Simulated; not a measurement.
# Cr2F12Mg2, r2SCAN +U: a self-consistent calculation at fixed positions

Program: an electronic-structure code (development build), plane waves with its own PAW datasets. The cell is strained, with displaced atoms. It was generated, and needn't be a real material.

## Input

Lengths are in Å, energies in eV and positions fractional. Keys for the starting density, mixing and convergence are left out.

```yaml
crystal:
  lattice:
    - [5.127971, 2.990391, -4.432559]
    - [-2.570185, 4.490328, -0.004027]
    - [2.571474, 1.493522, 4.440135]
  atoms:
    - { symbol: Cr, position: [0.006027, 0.976639, 0.000675], spin: 3.0 }
    - { symbol: Cr, position: [0.513948, 0.522028, 0.516889], spin: 3.0 }
    - { symbol: F, position: [0.225329, 0.917765, 0.980485] }
    - { symbol: F, position: [0.746127, 0.404691, 0.505737] }
    - { symbol: F, position: [0.044169, 0.318567, 0.838132] }
    - { symbol: F, position: [0.557172, 0.775092, 0.297539] }
    - { symbol: F, position: [0.452101, 0.312856, 0.223825] }
    - { symbol: F, position: [0.947163, 0.806083, 0.698773] }
    - { symbol: F, position: [0.270005, 0.579698, 0.503924] }
    - { symbol: F, position: [0.776974, 0.079843, 0.024571] }
    - { symbol: F, position: [0.476521, 0.215953, 0.696766] }
    - { symbol: F, position: [0.963357, 0.714036, 0.196008] }
    - { symbol: F, position: [0.051085, 0.185004, 0.308462] }
    - { symbol: F, position: [0.551766, 0.719448, 0.794504] }
    - { symbol: Mg, position: [0.014504, 0.490714, 0.484704] }
    - { symbol: Mg, position: [0.485844, 0.981399, 0.987626] }
kpoints:
  mp_grid: { grid: [3, 4, 4], shift: [0.0, 0.5, 0.5] }
magnetization:
  spin_polarized: true
scf:
  occupations: { method: fermi_dirac }
hamiltonian:
  pseudopotentials: { kind: paw }
  xc: r2scan
  hubbard:
    sites: [{ species: Cr, l: d, u_eff: 2.15 }]
    projectors: all-electron-ortho-atomic
basis:
  ecutwfc: 500
```

## Result

- Free energy: -20346.4183 eV per cell, -1271.6511 eV per atom (its zero depends on the PAW datasets)
- Energy extrapolated to zero smearing: -20346.4157 eV per cell
- Valence electrons: 132
- k-points at the start of the run: 24
- Spin: collinear
- Total spin moment of the cell: about 4.0 μB

Electrons near each atom are the smooth valence density's integral over a sphere (radii in Å: Cr 1.40, F 0.96, Mg 1.40). The spheres may overlap, only waves up to 11 Å⁻¹ are summed, and the values aren't ionic charges. The spin moments are the program's own, from other spheres that don't overlap.

| Atom | Electrons | Spin moment, μB |
|---|---|---|
| Cr 1 | 15.34 | 1.52 |
| Cr 2 | 14.85 | 1.66 |
| F 3 | 6.86 | 0.01 |
| F 4 | 6.75 | -0.01 |
| F 5 | 6.72 | -0.03 |
| F 6 | 6.78 | 0.00 |
| F 7 | 6.73 | -0.01 |
| F 8 | 6.76 | 0.03 |
| F 9 | 6.78 | 0.00 |
| F 10 | 6.76 | -0.02 |
| F 11 | 6.76 | -0.01 |
| F 12 | 6.80 | 0.00 |
| F 13 | 6.77 | 0.01 |
| F 14 | 6.82 | 0.02 |
| Mg 15 | 9.84 | 0.00 |
| Mg 16 | 9.89 | 0.00 |

Long-wave Fourier components of the smooth valence density, as its integral over the cell times exp(-iG·r), in electrons:

| h k l | d, Å | Re | Im |
|---|---|---|---|
| 1 0 0 | 7.399 | 1.32 | 0.38 |
| 0 0 1 | 5.337 | -0.13 | 0.48 |
| 0 1 0 | 5.174 | -0.49 | 4.07 |
| 1 0 -1 | 4.438 | 11.4 | 1.38 |
| 1 1 0 | 4.254 | 8.77 | -1.23 |
| 1 0 1 | 4.227 | 10.5 | -4.98 |
| 1 -1 0 | 4.226 | 10.8 | 0.97 |
| 0 1 1 | 3.721 | 49.4 | 2.27 |
| 0 1 -1 | 3.709 | 52.2 | 2.08 |
| 2 0 0 | 3.699 | 51.9 | -4.04 |
| 1 1 -1 | 3.371 | -1.60 | 0.68 |
| 1 -1 -1 | 3.366 | -1.86 | 0.61 |
| 1 1 1 | 3.284 | -0.26 | -0.36 |
| 1 -1 1 | 3.263 | 0.61 | -4.09 |

This state isn't known to be the ground state.
